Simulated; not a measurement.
# PbSb, r2SCAN: a self-consistent calculation at fixed positions

Program: an electronic-structure code (development build), plane waves with its own PAW datasets. The cell is a known structure type with other elements put in, at an estimated volume. It was generated, and needn't be a real material.

## Input

Lengths are in Å, energies in eV and positions fractional. Keys for the starting density, mixing and convergence are left out.

```yaml
crystal:
  lattice:
    - [0.0, 3.404096, 3.404096]
    - [3.404096, 0.0, 3.404096]
    - [3.404096, 3.404096, 0.0]
  atoms:
    - { symbol: Pb, position: [0.0, 0.0, 0.0] }
    - { symbol: Sb, position: [0.25, 0.25, 0.25] }
kpoints:
  mp_grid: { grid: [5, 5, 5], shift: [0.0, 0.0, 0.0] }
magnetization:
  spin_polarized: false
scf:
  occupations: { method: fermi_dirac, width: 0.0659 }
  lower_state_search: "off"
hamiltonian:
  pseudopotentials: { kind: paw }
  xc: r2scan
basis:
  ecutwfc: 500
```

## Result

- Free energy: -18419.5585 eV per cell, -9209.7793 eV per atom (its zero depends on the PAW datasets)
- Energy extrapolated to zero smearing: -18419.5386 eV per cell
- Valence electrons: 29
- k-points at the start of the run: 10
- Spin: not polarised

Electrons near each atom are the smooth valence density's integral over a sphere (radii in Å: Pb 1.40, Sb 1.40). The spheres may overlap, only waves up to 11 Å⁻¹ are summed, and the values aren't ionic charges.

| Atom | Electrons |
|---|---|
| Pb 1 | 12.04 |
| Sb 2 | 13.11 |

Long-wave Fourier components of the smooth valence density, as its integral over the cell times exp(-iG·r), in electrons:

| h k l | d, Å | Re | Im |
|---|---|---|---|
| 0 0 1 | 3.931 | 9.41 | -10.8 |
| 0 1 0 | 3.931 | 9.41 | -10.8 |
| 1 0 0 | 3.931 | 9.41 | -10.8 |
| 1 1 1 | 3.931 | 9.41 | 10.8 |
| 0 1 1 | 3.404 | -1.34 | 0.00 |
| 1 0 1 | 3.404 | -1.34 | 0.00 |
| 1 1 0 | 3.404 | -1.34 | 0.00 |
| 0 1 -1 | 2.407 | 12.9 | 0.00 |
| 1 0 -1 | 2.407 | 12.9 | 0.00 |
| 1 1 2 | 2.407 | 12.9 | 0.00 |
| 1 2 1 | 2.407 | 12.9 | 0.00 |
| 1 -1 0 | 2.407 | 12.9 | 0.00 |
| 2 1 1 | 2.407 | 12.9 | 0.00 |
| 0 1 2 | 2.053 | 4.44 | 5.98 |

This state isn't known to be the ground state.
